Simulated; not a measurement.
# Pt4Ho4Ge4, PBE: a self-consistent calculation at fixed positions

Program: an electronic-structure code (development build), plane waves with its own PAW datasets. The cell is a known structure type with other elements put in, then strained and with its atoms displaced. It was generated, and needn't be a real material.

## Input

Lengths are in Å, energies in eV and positions fractional. Keys for the starting density, mixing and convergence are left out.

```yaml
crystal:
  lattice:
    - [6.817843, -0.002371, -0.026951]
    - [-0.001415, 4.117028, 0.010239]
    - [-0.031026, 0.019742, 7.965551]
  atoms:
    - { symbol: Pt, position: [0.161177, 0.238286, 0.078656] }
    - { symbol: Pt, position: [0.354624, 0.78584, 0.596381] }
    - { symbol: Pt, position: [0.669911, 0.215983, 0.428709] }
    - { symbol: Pt, position: [0.847297, 0.750908, 0.939902] }
    - { symbol: Ho, position: [0.011541, 0.22158, 0.690387] }
    - { symbol: Ho, position: [0.474783, 0.792468, 0.178503] }
    - { symbol: Ho, position: [0.523971, 0.25649, 0.783588] }
    - { symbol: Ho, position: [0.973586, 0.783657, 0.328592] }
    - { symbol: Ge, position: [0.300504, 0.188613, 0.375295] }
    - { symbol: Ge, position: [0.232203, 0.722241, 0.895916] }
    - { symbol: Ge, position: [0.770682, 0.234276, 0.129727] }
    - { symbol: Ge, position: [0.709133, 0.736183, 0.602456] }
kpoints:
  mp_grid: { grid: [3, 5, 3], shift: [0.0, 0.0, 0.5] }
magnetization:
  spin_polarized: false
scf:
  occupations: { method: fermi_dirac }
  lower_state_search: "off"
hamiltonian:
  pseudopotentials: { kind: paw }
  xc: pbe
basis:
  ecutwfc: 420
```

## Result

- Free energy: -112549.7504 eV per cell, -9379.1459 eV per atom (its zero depends on the PAW datasets)
- Energy extrapolated to zero smearing: -112548.4398 eV per cell
- Valence electrons: 212
- k-points at the start of the run: 23
- Spin: not polarised

Electrons near each atom are the smooth valence density's integral over a sphere (radii in Å: Pt 1.40, Ho 1.40, Ge 1.40). The spheres may overlap, only waves up to 11 Å⁻¹ are summed, and the values aren't ionic charges.

| Atom | Electrons |
|---|---|
| Pt 1 | 17.09 |
| Pt 2 | 17.22 |
| Pt 3 | 17.27 |
| Pt 4 | 17.01 |
| Ho 5 | 19.01 |
| Ho 6 | 19.18 |
| Ho 7 | 19.15 |
| Ho 8 | 19.08 |
| Ge 9 | 13.32 |
| Ge 10 | 13.25 |
| Ge 11 | 13.24 |
| Ge 12 | 13.46 |

Long-wave Fourier components of the smooth valence density, as its integral over the cell times exp(-iG·r), in electrons:

| h k l | d, Å | Re | Im |
|---|---|---|---|
| 0 0 1 | 7.965 | -2.72 | 0.02 |
| 1 0 0 | 6.818 | -3.88 | 2.71 |
| 1 0 -1 | 5.200 | 9.04 | -3.47 |
| 1 0 1 | 5.160 | 11.9 | -8.48 |
| 0 1 0 | 4.117 | 19.4 | 0.06 |
| 0 0 2 | 3.983 | -9.51 | -7.54 |
| 0 1 1 | 3.665 | -3.00 | -7.03 |
| 0 1 -1 | 3.650 | -12.3 | 12.8 |
| 1 -1 0 | 3.525 | -2.85 | -2.29 |
| 1 1 0 | 3.523 | 0.79 | -3.32 |
| 1 0 -2 | 3.451 | 4.02 | -5.27 |
| 1 0 2 | 3.427 | 6.97 | 11.7 |
| 2 0 0 | 3.409 | 0.03 | 6.37 |
| 1 -1 -1 | 3.234 | 4.32 | 5.35 |

This state isn't known to be the ground state.
